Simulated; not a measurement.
# Te6Si2, PBE: a self-consistent calculation at fixed positions

Program: an electronic-structure code (development build), plane waves with its own PAW datasets. The cell is a known structure type with other elements put in, at an estimated volume. It was generated, and needn't be a real material.

## Input

Lengths are in Å, energies in eV and positions fractional. Keys for the starting density, mixing and convergence are left out.

```yaml
crystal:
  lattice:
    - [3.39106, 5.848092, 0.0]
    - [3.39106, -5.848092, 0.0]
    - [2.434107, 0.0, -7.279856]
  atoms:
    - { symbol: Te, position: [0.7416, 0.7416, 0.7428] }
    - { symbol: Te, position: [0.2584, 0.2584, 0.2572] }
    - { symbol: Te, position: [0.42083, 0.10837, 0.7701] }
    - { symbol: Te, position: [0.89163, 0.57917, 0.2299] }
    - { symbol: Te, position: [0.57917, 0.89163, 0.2299] }
    - { symbol: Te, position: [0.10837, 0.42083, 0.7701] }
    - { symbol: Si, position: [0.4523, 0.4523, 0.6622] }
    - { symbol: Si, position: [0.5477, 0.5477, 0.3378] }
kpoints:
  mp_grid: { grid: [3, 3, 3], shift: [0.5, 0.5, 0.0] }
magnetization:
  spin_polarized: false
scf:
  occupations: { method: fermi_dirac }
  lower_state_search: "off"
hamiltonian:
  pseudopotentials: { kind: paw }
  xc: pbe
basis:
  ecutwfc: 420
```

## Result

- Free energy: -43145.5950 eV per cell, -5393.1994 eV per atom (its zero depends on the PAW datasets)
- Energy extrapolated to zero smearing: -43145.4515 eV per cell
- Valence electrons: 104
- k-points at the start of the run: 10
- Spin: not polarised

Electrons near each atom are the smooth valence density's integral over a sphere (radii in Å: Te 1.40, Si 1.40). The spheres may overlap, only waves up to 11 Å⁻¹ are summed, and the values aren't ionic charges.

| Atom | Electrons |
|---|---|
| Te 1 | 14.14 |
| Te 2 | 14.14 |
| Te 3 | 14.15 |
| Te 4 | 14.15 |
| Te 5 | 14.15 |
| Te 6 | 14.15 |
| Si 7 | 4.32 |
| Si 8 | 4.32 |

Long-wave Fourier components of the smooth valence density, as its integral over the cell times exp(-iG·r), in electrons:

| h k l | d, Å | Re | Im |
|---|---|---|---|
| 0 0 1 | 7.280 | 2.57 | 0.00 |
| 1 -1 0 | 5.848 | 12.1 | 0.00 |
| 0 1 0 | 5.636 | -9.43 | 0.00 |
| 1 0 0 | 5.636 | -9.43 | 0.00 |
| 1 0 1 | 5.212 | 6.24 | 0.00 |
| 0 1 1 | 5.212 | 6.24 | 0.00 |
| 1 -1 1 | 4.559 | -5.81 | 0.00 |
| 1 -1 -1 | 4.559 | -5.81 | 0.00 |
| 0 1 -1 | 3.956 | -1.67 | 0.00 |
| 1 0 -1 | 3.956 | -1.67 | 0.00 |
| 0 0 2 | 3.640 | -65.0 | 0.00 |
| 1 0 2 | 3.538 | 11.6 | 0.00 |
| 0 1 2 | 3.538 | 11.6 | 0.00 |
| 1 1 1 | 3.362 | -12.1 | 0.00 |

This state isn't known to be the ground state.
